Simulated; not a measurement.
# Na3Zn2As4, r2SCAN: a self-consistent calculation at fixed positions

Program: an electronic-structure code (development build), plane waves with its own PAW datasets. The cell is a known structure type with other elements put in, then strained and with its atoms displaced. It was generated, and needn't be a real material.

## Input

Lengths are in Å, energies in eV and positions fractional. Keys for the starting density, mixing and convergence are left out.

```yaml
crystal:
  lattice:
    - [0.031453, 4.14513, 0.045208]
    - [7.763526, -2.01341, -0.014594]
    - [2.605948, -0.04692, -5.885546]
  atoms:
    - { symbol: Na, position: [0.15766, 0.291248, 0.423783] }
    - { symbol: Na, position: [0.875521, 0.721523, 0.588891] }
    - { symbol: Na, position: [0.043315, 0.015848, 0.990947] }
    - { symbol: Zn, position: [0.330335, 0.650115, 0.925587] }
    - { symbol: Zn, position: [0.688287, 0.34636, 0.057456] }
    - { symbol: As, position: [0.189401, 0.431556, 0.838981] }
    - { symbol: As, position: [0.789694, 0.609811, 0.170678] }
    - { symbol: As, position: [0.479789, 0.959677, 0.71024] }
    - { symbol: As, position: [0.557833, 0.045669, 0.319447] }
kpoints:
  mp_grid: { grid: [5, 3, 3], shift: [0.0, 0.5, 0.5] }
magnetization:
  spin_polarized: false
scf:
  occupations: { method: methfessel_paxton, width: 0.0331 }
  lower_state_search: "off"
hamiltonian:
  pseudopotentials: { kind: paw }
  xc: r2scan
basis:
  ecutwfc: 500
```

## Result

- Free energy: -30576.4167 eV per cell, -3397.3796 eV per atom (its zero depends on the PAW datasets)
- Energy extrapolated to zero smearing: -30576.4166 eV per cell
- Valence electrons: 111
- k-points at the start of the run: 23
- Spin: not polarised

Electrons near each atom are the smooth valence density's integral over a sphere (radii in Å: Na 1.40, Zn 1.40, As 1.40). The spheres may overlap, only waves up to 11 Å⁻¹ are summed, and the values aren't ionic charges.

| Atom | Electrons |
|---|---|
| Na 1 | 8.26 |
| Na 2 | 8.30 |
| Na 3 | 8.32 |
| Zn 4 | 12.14 |
| Zn 5 | 11.68 |
| As 6 | 14.56 |
| As 7 | 14.09 |
| As 8 | 14.23 |
| As 9 | 14.20 |

Long-wave Fourier components of the smooth valence density, as its integral over the cell times exp(-iG·r), in electrons:

| h k l | d, Å | Re | Im |
|---|---|---|---|
| 0 1 0 | 7.115 | -4.81 | 1.78 |
| 0 0 1 | 5.887 | 18.2 | 2.47 |
| 0 1 1 | 5.841 | -29.4 | 0.38 |
| 1 0 0 | 4.003 | -7.37 | 0.69 |
| 1 -1 0 | 3.954 | -10.8 | 2.31 |
| 0 1 -1 | 3.838 | -9.02 | 0.96 |
| 0 2 1 | 3.799 | -7.09 | 3.35 |
| 0 2 0 | 3.558 | 16.5 | -3.59 |
| 1 -1 -1 | 3.506 | 20.9 | 3.67 |
| 1 0 1 | 3.462 | 26.8 | -1.41 |
| 0 1 2 | 3.218 | 5.74 | -4.19 |
| 1 0 -1 | 3.177 | -20.7 | -2.01 |
| 1 1 0 | 3.157 | -22.5 | 1.97 |
| 1 1 1 | 3.130 | 23.8 | -5.09 |

This state isn't known to be the ground state.
